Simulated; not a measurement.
# MnGa6Gd2PbGeS4Li2, PBE: a self-consistent calculation at fixed positions

Program: an electronic-structure code (development build), plane waves with its own PAW datasets. The cell is a stack of two films. It was generated, and needn't be a real material.

## Input

Lengths are in Å, energies in eV and positions fractional. Keys for the starting density, mixing and convergence are left out.

```yaml
crystal:
  lattice:
    - [5.887679, 0.00087, 2.4e-05]
    - [-2.694629, 5.230389, 1.7e-05]
    - [4.1e-05, 5.4e-05, 10.186957]
  atoms:
    - { symbol: Mn, position: [0.884843, 0.707638, 0.245441] }
    - { symbol: Ga, position: [0.051785, 0.546847, 0.099013] }
    - { symbol: Ga, position: [0.517103, 0.553801, 0.118072] }
    - { symbol: Ga, position: [0.629708, 0.876311, 0.381765] }
    - { symbol: Ga, position: [0.250669, 0.900584, 0.395393] }
    - { symbol: Ga, position: [0.68871, 0.358127, 0.359763] }
    - { symbol: Ga, position: [0.054458, 0.059689, 0.114699] }
    - { symbol: Gd, position: [0.519424, 0.063093, 0.097987] }
    - { symbol: Gd, position: [0.208185, 0.38821, 0.365244] }
    - { symbol: Pb, position: [0.85305, 0.958604, 0.814392] }
    - { symbol: Ge, position: [0.205519, 0.685684, 0.562699] }
    - { symbol: S, position: [0.160373, 0.335752, 0.588821] }
    - { symbol: S, position: [0.373394, 0.915995, 0.749205] }
    - { symbol: S, position: [0.810799, 0.442858, 0.868843] }
    - { symbol: S, position: [0.835894, 0.670709, 0.574739] }
    - { symbol: Li, position: [0.557385, 0.320363, 0.71824] }
    - { symbol: Li, position: [0.23241, 0.610599, 0.921693] }
kpoints:
  mp_grid: { grid: [4, 4, 2], shift: [0.5, 0.5, 0.5] }
magnetization:
  spin_polarized: false
scf:
  occupations: { method: fermi_dirac }
  lower_state_search: "off"
hamiltonian:
  pseudopotentials: { kind: paw }
  xc: pbe
basis:
  ecutwfc: 420
```

## Result

- Free energy: -65467.2972 eV per cell, -3851.0175 eV per atom (its zero depends on the PAW datasets)
- Energy extrapolated to zero smearing: -65466.4333 eV per cell
- Valence electrons: 187
- k-points at the start of the run: 16
- Spin: not polarised

Electrons near each atom are the smooth valence density's integral over a sphere (radii in Å: Mn 1.40, Ga 1.40, Gd 1.40, Pb 1.40, Ge 1.40, S 1.32, Li 1.40). The spheres may overlap, only waves up to 11 Å⁻¹ are summed, and the values aren't ionic charges.

| Atom | Electrons |
|---|---|
| Mn 1 | 15.13 |
| Ga 2 | 12.30 |
| Ga 3 | 12.15 |
| Ga 4 | 12.14 |
| Ga 5 | 12.67 |
| Ga 6 | 12.25 |
| Ga 7 | 12.16 |
| Gd 8 | 15.95 |
| Gd 9 | 16.26 |
| Pb 10 | 11.90 |
| Ge 11 | 14.17 |
| S 12 | 5.81 |
| S 13 | 5.42 |
| S 14 | 5.35 |
| S 15 | 5.43 |
| Li 16 | 3.45 |
| Li 17 | 3.34 |

Long-wave Fourier components of the smooth valence density, as its integral over the cell times exp(-iG·r), in electrons:

| h k l | d, Å | Re | Im |
|---|---|---|---|
| 0 0 1 | 10.187 | -6.55 | -50.2 |
| 1 0 0 | 5.234 | 8.66 | -5.78 |
| 0 1 0 | 5.231 | -4.00 | 20.4 |
| 0 0 2 | 5.093 | -2.60 | -2.72 |
| 1 -1 0 | 5.025 | -10.8 | -4.04 |
| 1 0 1 | 4.656 | -0.32 | 20.1 |
| 1 0 -1 | 4.656 | 0.89 | 12.4 |
| 0 1 1 | 4.653 | 9.02 | -0.24 |
| 0 1 -1 | 4.653 | 7.64 | -18.7 |
| 1 -1 1 | 4.507 | -1.50 | -7.73 |
| 1 -1 -1 | 4.507 | 16.8 | 1.01 |
| 1 0 2 | 3.650 | -17.3 | -26.1 |
| 1 0 -2 | 3.650 | 7.12 | -18.3 |
| 0 1 2 | 3.649 | 1.50 | 5.19 |

This state isn't known to be the ground state.
